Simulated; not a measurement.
# B6Si, a composed functional: a self-consistent calculation at fixed positions

Program: an electronic-structure code (development build), plane waves with its own PAW datasets. The cell is a known structure type with other elements put in, at an estimated volume, with no exact symmetry. It was generated, and needn't be a real material.

## Input

Lengths are in Å, energies in eV and positions fractional. Keys for the starting density, mixing and convergence are left out.

```yaml
crystal:
  lattice:
    - [4.23584962, 0.07088972, -0.02612864]
    - [0.07088972, 4.30623919, -0.06419296]
    - [-0.02612864, -0.06419296, 4.23849546]
  atoms:
    - { symbol: B, position: [0.214038, 0.459966, 0.484231] }
    - { symbol: B, position: [0.486708, 0.231993, 0.496261] }
    - { symbol: B, position: [0.784122, 0.497242, 0.500472] }
    - { symbol: B, position: [0.525043, 0.786909, 0.513875] }
    - { symbol: B, position: [0.50166, 0.513061, 0.215798] }
    - { symbol: B, position: [0.501413, 0.495746, 0.772861] }
    - { symbol: Si, position: [0.955878, 0.032197, 0.998386] }
kpoints:
  mp_grid: { grid: [4, 4, 4], shift: [0.0, 0.5, 0.5] }
magnetization:
  spin_polarized: false
scf:
  occupations: { method: fermi_dirac, width: 0.092 }
  lower_state_search: "off"
hamiltonian:
  pseudopotentials: { kind: paw }
  xc: { exchange: rpw86, correlation: pbe }
basis:
  ecutwfc: 420
```

## Result

- Free energy: -1594.5996 eV per cell, -227.7999 eV per atom (its zero depends on the PAW datasets)
- Energy extrapolated to zero smearing: -1594.5991 eV per cell
- Valence electrons: 22
- k-points at the start of the run: 32
- Spin: not polarised

Electrons near each atom are the smooth valence density's integral over a sphere (radii in Å: B 1.15, Si 1.40). The spheres may overlap, only waves up to 11 Å⁻¹ are summed, and the values aren't ionic charges.

| Atom | Electrons |
|---|---|
| B 1 | 3.60 |
| B 2 | 3.79 |
| B 3 | 3.64 |
| B 4 | 3.38 |
| B 5 | 3.50 |
| B 6 | 3.62 |
| Si 7 | 2.41 |

Long-wave Fourier components of the smooth valence density, as its integral over the cell times exp(-iG·r), in electrons:

| h k l | d, Å | Re | Im |
|---|---|---|---|
| 0 1 0 | 4.303 | -5.78 | -0.88 |
| 0 0 1 | 4.237 | -5.71 | -0.02 |
| 1 0 0 | 4.234 | -5.61 | 0.69 |
| 1 1 0 | 3.069 | 2.14 | -0.08 |
| 0 1 -1 | 3.065 | 2.88 | 0.17 |
| 1 0 -1 | 3.012 | 2.76 | 0.28 |
| 1 0 1 | 2.978 | 2.37 | -0.02 |
| 0 1 1 | 2.975 | 2.64 | 0.46 |
| 1 -1 0 | 2.970 | 3.14 | 0.42 |
| 1 1 -1 | 2.521 | 2.11 | -0.03 |
| 1 1 1 | 2.451 | 2.09 | 0.07 |
| 1 -1 1 | 2.446 | 1.04 | 0.23 |
| 1 -1 -1 | 2.418 | 0.77 | 0.18 |
| 0 2 0 | 2.151 | 1.56 | 0.42 |

This state isn't known to be the ground state.
